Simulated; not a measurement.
# Sb3Sn4, r2SCAN: a self-consistent calculation at fixed positions

Program: an electronic-structure code (development build), plane waves with its own PAW datasets. The cell is a crystal's, with a point defect. It was generated, and needn't be a real material.

## Input

Lengths are in Å, energies in eV and positions fractional. Keys for the starting density, mixing and convergence are left out.

```yaml
crystal:
  lattice:
    - [0.636266, -4.149014, 0.014696]
    - [0.009419, 2.148415, -3.804321]
    - [12.805423, 0.235383, 0.105765]
  atoms:
    - { symbol: Sb, position: [0.056014, 0.996393, 0.998031] }
    - { symbol: Sn, position: [0.736519, 0.862142, 0.41251] }
    - { symbol: Sn, position: [0.299468, 0.168402, 0.57007] }
    - { symbol: Sn, position: [0.529273, 0.81357, 0.861933] }
    - { symbol: Sb, position: [0.51698, 0.251784, 0.142748] }
    - { symbol: Sn, position: [0.089329, 0.541108, 0.279883] }
    - { symbol: Sb, position: [0.869825, 0.411698, 0.703631] }
kpoints:
  mp_grid: { grid: [5, 5, 2], shift: [0.5, 0.5, 0.5] }
magnetization:
  spin_polarized: false
scf:
  occupations: { method: fermi_dirac }
  lower_state_search: "off"
hamiltonian:
  pseudopotentials: { kind: paw }
  xc: r2scan
basis:
  ecutwfc: 500
```

## Result

- Free energy: -43650.7737 eV per cell, -6235.8248 eV per atom (its zero depends on the PAW datasets)
- Energy extrapolated to zero smearing: -43650.7201 eV per cell
- Valence electrons: 101
- k-points at the start of the run: 25
- Spin: not polarised

Electrons near each atom are the smooth valence density's integral over a sphere (radii in Å: Sb 1.40, Sn 1.40). The spheres may overlap, only waves up to 11 Å⁻¹ are summed, and the values aren't ionic charges.

| Atom | Electrons |
|---|---|
| Sb 1 | 13.16 |
| Sn 2 | 12.19 |
| Sn 3 | 12.17 |
| Sn 4 | 12.19 |
| Sb 5 | 13.09 |
| Sn 6 | 12.24 |
| Sb 7 | 13.10 |

Long-wave Fourier components of the smooth valence density, as its integral over the cell times exp(-iG·r), in electrons:

| h k l | d, Å | Re | Im |
|---|---|---|---|
| 0 0 1 | 12.653 | 1.83 | -1.52 |
| 0 0 2 | 6.326 | -0.78 | -1.72 |
| 0 0 3 | 4.218 | 4.63 | 2.10 |
| 0 1 0 | 3.799 | 6.81 | -5.44 |
| 0 1 1 | 3.722 | 7.60 | 4.35 |
| 1 -1 0 | 3.680 | 0.69 | -4.79 |
| 1 0 1 | 3.630 | -6.68 | -3.80 |
| 1 0 0 | 3.618 | 1.49 | 2.14 |
| 1 -1 1 | 3.612 | -2.45 | -5.32 |
| 0 1 -1 | 3.561 | 7.01 | -0.51 |
| 1 -1 -1 | 3.460 | 3.70 | -1.28 |
| 0 1 2 | 3.379 | -3.77 | 8.25 |
| 1 0 2 | 3.374 | -11.3 | -5.18 |
| 1 0 -1 | 3.344 | 0.80 | -1.80 |

This state isn't known to be the ground state.
